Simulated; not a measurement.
# Li4Zn2Sn2Se8, a composed functional: a self-consistent calculation at fixed positions

Program: an electronic-structure code (development build), plane waves with its own PAW datasets. The cell is strained, with displaced atoms. It was generated, and needn't be a real material.

## Input

Lengths are in Å, energies in eV and positions fractional. Keys for the starting density, mixing and convergence are left out.

```yaml
crystal:
  lattice:
    - [6.64647, -0.002445, 0.047493]
    - [-0.002572, 6.999361, 0.065276]
    - [0.051917, 0.077286, 8.219855]
  atoms:
    - { symbol: Li, position: [0.378905, 0.151963, 0.350358] }
    - { symbol: Li, position: [0.881911, 0.835964, 0.858967] }
    - { symbol: Li, position: [0.370948, 0.669469, 0.09386] }
    - { symbol: Li, position: [0.875546, 0.328556, 0.589824] }
    - { symbol: Zn, position: [0.381989, 0.662406, 0.612239] }
    - { symbol: Zn, position: [0.863594, 0.321154, 0.123031] }
    - { symbol: Sn, position: [0.866298, 0.822852, 0.360271] }
    - { symbol: Sn, position: [0.366986, 0.177345, 0.873691] }
    - { symbol: Se, position: [0.488667, 0.811818, 0.37592] }
    - { symbol: Se, position: [0.989945, 0.176669, 0.86317] }
    - { symbol: Se, position: [0.492364, 0.34842, 0.606178] }
    - { symbol: Se, position: [0.989248, 0.648745, 0.104066] }
    - { symbol: Se, position: [0.491026, 0.83709, 0.8583] }
    - { symbol: Se, position: [0.983383, 0.175521, 0.356661] }
    - { symbol: Se, position: [0.005587, 0.671893, 0.606082] }
    - { symbol: Se, position: [0.4934, 0.333933, 0.106879] }
kpoints:
  mp_grid: { grid: [3, 3, 3], shift: [0.0, 0.0, 0.5] }
magnetization:
  spin_polarized: false
scf:
  occupations: { method: fermi_dirac }
  lower_state_search: "off"
hamiltonian:
  pseudopotentials: { kind: paw }
  xc: { exchange: { rpw86: 0.66, b88: 0.34 }, correlation: pbe }
basis:
  ecutwfc: 420
```

## Result

- Free energy: -63605.6295 eV per cell, -3975.3518 eV per atom (its zero depends on the PAW datasets)
- Energy extrapolated to zero smearing: -63605.6295 eV per cell
- Valence electrons: 192
- k-points at the start of the run: 14
- Spin: not polarised

Electrons near each atom are the smooth valence density's integral over a sphere (radii in Å: Li 1.40, Zn 1.40, Sn 1.40, Se 1.40). The spheres may overlap, only waves up to 11 Å⁻¹ are summed, and the values aren't ionic charges.

| Atom | Electrons |
|---|---|
| Li 1 | 2.78 |
| Li 2 | 2.83 |
| Li 3 | 2.88 |
| Li 4 | 2.92 |
| Zn 5 | 11.49 |
| Zn 6 | 11.41 |
| Sn 7 | 12.34 |
| Sn 8 | 12.39 |
| Se 9 | 15.19 |
| Se 10 | 15.10 |
| Se 11 | 15.11 |
| Se 12 | 15.08 |
| Se 13 | 15.10 |
| Se 14 | 15.14 |
| Se 15 | 15.12 |
| Se 16 | 15.19 |

Long-wave Fourier components of the smooth valence density, as the integral over the cell of the density times exp(-iG·r), in electrons:

| h k l | d, Å | Re | Im |
|---|---|---|---|
| 0 0 1 | 8.218 | -0.33 | -0.55 |
| 0 1 0 | 6.998 | -4.57 | -0.46 |
| 1 0 0 | 6.646 | -0.91 | 0.58 |
| 0 1 1 | 5.378 | 1.69 | -23.2 |
| 0 1 -1 | 5.280 | 1.55 | -25.6 |
| 1 0 1 | 5.202 | 20.9 | -17.3 |
| 1 0 -1 | 5.134 | -17.4 | 17.4 |
| 1 -1 0 | 4.821 | 0.31 | 2.91 |
| 1 1 0 | 4.817 | 1.92 | -1.28 |
| 1 1 1 | 4.197 | -10.8 | -6.40 |
| 1 -1 -1 | 4.164 | -7.79 | -10.4 |
| 1 -1 1 | 4.153 | -7.89 | -9.36 |
| 1 1 -1 | 4.115 | -10.1 | -5.44 |
| 0 0 2 | 4.109 | 5.40 | 1.49 |

This state isn't known to be the ground state.
